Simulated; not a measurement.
# SnLiAu2, a composed functional: a self-consistent calculation at fixed positions

Program: an electronic-structure code (development build), plane waves with its own PAW datasets. The cell is a known structure type with other elements put in, then strained and with its atoms displaced. It was generated, and needn't be a real material.

## Input

Lengths are in Å, energies in eV and positions fractional. Keys for the starting density, mixing and convergence are left out.

```yaml
crystal:
  lattice:
    - [0.092931, 3.245755, 3.307251]
    - [3.226901, 0.097762, 3.302421]
    - [3.356067, 3.37009, -0.031404]
  atoms:
    - { symbol: Sn, position: [0.010008, 0.002605, 0.995121] }
    - { symbol: Li, position: [0.44691, 0.541149, 0.489028] }
    - { symbol: Au, position: [0.198598, 0.300647, 0.262171] }
    - { symbol: Au, position: [0.791703, 0.718667, 0.760628] }
kpoints:
  mp_grid: { grid: [3, 3, 3], shift: [0, 0, 0] }
magnetization:
  spin_polarized: false
scf:
  occupations: { method: fermi_dirac, width: 0.0234 }
hamiltonian:
  pseudopotentials: { kind: paw }
  xc: { preset: r2scan0, exx: 0.216 }
basis:
  ecutwfc: 500
```

## Result

The hybrid ran on the mesh above. Its free energy and density were then corrected to a 5×5×5 mesh, by adding the change that an r2SCAN run showed between the two meshes.

- Free energy: -32566.5893 eV per cell, -8141.6473 eV per atom (its zero depends on the PAW datasets)
- Valence electrons: 55
- k-points at the start of the run: 14
- Spin: not polarised

Electrons near each atom are the smooth valence density's integral over a sphere (radii in Å: Sn 1.40, Li 1.40, Au 1.40). The spheres may overlap, only waves up to 11 Å⁻¹ are summed, and the values aren't ionic charges.

| Atom | Electrons |
|---|---|
| Sn 1 | 12.34 |
| Li 2 | 2.88 |
| Au 3 | 17.96 |
| Au 4 | 17.96 |

Long-wave Fourier components of the smooth valence density, as its integral over the cell times exp(-iG·r), in electrons:

| h k l | d, Å | Re | Im |
|---|---|---|---|
| 0 0 1 | 3.891 | 7.56 | 0.15 |
| 1 1 1 | 3.842 | 6.81 | -0.71 |
| 1 0 0 | 3.696 | 15.5 | -1.05 |
| 0 1 0 | 3.688 | 0.51 | 0.80 |
| 1 1 0 | 3.320 | -14.7 | 0.23 |
| 1 0 1 | 3.253 | -13.6 | 1.51 |
| 0 1 1 | 3.239 | -13.4 | 2.95 |
| 1 1 2 | 2.378 | 26.0 | -2.94 |
| 0 1 -1 | 2.333 | 25.0 | -0.62 |
| 1 0 -1 | 2.331 | 24.7 | 1.57 |
| 2 1 1 | 2.315 | 24.3 | -1.17 |
| 1 2 1 | 2.306 | 24.6 | -3.36 |
| 1 -1 0 | 2.221 | 21.3 | 1.88 |
| 1 1 -1 | 2.017 | 4.33 | -0.57 |

This state isn't known to be the ground state.
